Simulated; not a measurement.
# Sc2Rh6B2Ni4Na4H12, a composed functional: a self-consistent calculation at fixed positions

Program: an electronic-structure code (development build), plane waves with its own PAW datasets. The cell is a stack of two films. It was generated, and needn't be a real material.

## Input

Lengths are in Å, energies in eV and positions fractional. Keys for the starting density, mixing and convergence are left out.

```yaml
crystal:
  lattice:
    - [3.806554, -0.038385, -0.065762]
    - [-0.038385, 3.646586, 0.084568]
    - [-0.381013, 0.48997, 21.12161]
  atoms:
    - { symbol: Sc, position: [0.570352, 0.275131, 0.164038] }
    - { symbol: Sc, position: [0.557574, 0.294957, 0.387962] }
    - { symbol: Rh, position: [0.555541, 0.781758, 0.052269] }
    - { symbol: Rh, position: [0.55075, 0.786182, 0.277537] }
    - { symbol: Rh, position: [0.047925, 0.284574, 0.05479] }
    - { symbol: Rh, position: [0.061112, 0.279802, 0.27715] }
    - { symbol: Rh, position: [0.060545, 0.777148, 0.164039] }
    - { symbol: Rh, position: [0.057828, 0.765227, 0.384359] }
    - { symbol: B, position: [0.050657, 0.788192, 0.056048] }
    - { symbol: B, position: [0.071031, 0.768478, 0.278725] }
    - { symbol: Ni, position: [0.088295, 0.659835, 0.485062] }
    - { symbol: Ni, position: [0.096329, 0.667555, 0.616202] }
    - { symbol: Ni, position: [0.099235, 0.679131, 0.748038] }
    - { symbol: Ni, position: [0.071766, 0.689598, 0.88149] }
    - { symbol: Na, position: [0.5832, 0.164695, 0.548532] }
    - { symbol: Na, position: [0.571661, 0.175148, 0.684489] }
    - { symbol: Na, position: [0.595711, 0.17297, 0.815094] }
    - { symbol: Na, position: [0.607739, 0.176928, 0.945596] }
    - { symbol: H, position: [0.107894, 0.663678, 0.549507] }
    - { symbol: H, position: [0.087966, 0.666893, 0.679796] }
    - { symbol: H, position: [0.09726, 0.685568, 0.814418] }
    - { symbol: H, position: [0.106847, 0.677395, 0.9476] }
    - { symbol: H, position: [0.589364, 0.664306, 0.485964] }
    - { symbol: H, position: [0.572541, 0.672347, 0.617708] }
    - { symbol: H, position: [0.576206, 0.661924, 0.750042] }
    - { symbol: H, position: [0.595357, 0.66565, 0.882433] }
    - { symbol: H, position: [0.094054, 0.178931, 0.482535] }
    - { symbol: H, position: [0.073471, 0.160948, 0.614651] }
    - { symbol: H, position: [0.095245, 0.160051, 0.74958] }
    - { symbol: H, position: [0.096771, 0.165836, 0.882083] }
kpoints:
  mp_grid: { grid: [5, 5, 1], shift: [0.0, 0.5, 0.0] }
magnetization:
  spin_polarized: false
scf:
  occupations: { method: fermi_dirac }
  lower_state_search: "off"
hamiltonian:
  pseudopotentials: { kind: paw }
  xc:
    exchange: { pbe: { weight: 1.0, kappa: 0.873, mu: 0.2114 } }
    correlation: pbe
total_charge: 1
basis:
  ecutwfc: 420
```

## Result

- Free energy: -72460.5279 eV per cell, -2415.3509 eV per atom (its zero depends on the PAW datasets)
- Energy extrapolated to zero smearing: -72460.3372 eV per cell
- Valence electrons: 249
- k-points at the start of the run: 13
- Spin: not polarised

Electrons near each atom are the smooth valence density's integral over a sphere (radii in Å: Sc 1.40, Rh 1.40, B 1.15, Ni 1.38, Na 1.40, H 0.66). The spheres may overlap, only waves up to 11 Å⁻¹ are summed, and the values aren't ionic charges.

| Atom | Electrons |
|---|---|
| Sc 1 | 9.69 |
| Sc 2 | 9.66 |
| Rh 3 | 16.82 |
| Rh 4 | 16.90 |
| Rh 5 | 16.99 |
| Rh 6 | 17.05 |
| Rh 7 | 16.34 |
| Rh 8 | 16.61 |
| B 9 | 4.30 |
| B 10 | 4.44 |
| Ni 11 | 18.27 |
| Ni 12 | 18.19 |
| Ni 13 | 18.10 |
| Ni 14 | 18.13 |
| Na 15 | 8.43 |
| Na 16 | 8.43 |
| Na 17 | 8.43 |
| Na 18 | 8.47 |
| H 19 | 0.93 |
| H 20 | 0.92 |
| H 21 | 0.89 |
| H 22 | 0.73 |
| H 23 | 0.60 |
| H 24 | 0.62 |
| H 25 | 0.62 |
| H 26 | 0.62 |
| H 27 | 0.61 |
| H 28 | 0.63 |
| H 29 | 0.64 |
| H 30 | 0.64 |

Long-wave Fourier components of the smooth valence density, as its integral over the cell times exp(-iG·r), in electrons:

| h k l | d, Å | Re | Im |
|---|---|---|---|
| 0 0 1 | 21.095 | 1.30 | -20.9 |
| 0 0 2 | 10.548 | -8.99 | -3.56 |
| 0 0 3 | 7.032 | 4.32 | -6.26 |
| 0 0 4 | 5.274 | -1.63 | -18.1 |
| 0 0 5 | 4.219 | -13.7 | -18.0 |
| 1 0 0 | 3.804 | 41.6 | -23.0 |
| 1 0 -1 | 3.767 | -16.4 | 6.79 |
| 1 0 1 | 3.721 | -4.74 | 16.4 |
| 0 1 0 | 3.643 | -14.1 | 43.2 |
| 1 0 -2 | 3.619 | 1.11 | -0.06 |
| 0 1 1 | 3.618 | 4.12 | -19.7 |
| 0 1 -1 | 3.563 | 16.4 | -4.34 |
| 1 0 2 | 3.540 | -1.24 | 6.01 |
| 0 0 6 | 3.516 | -17.9 | -10.0 |

This state isn't known to be the ground state.
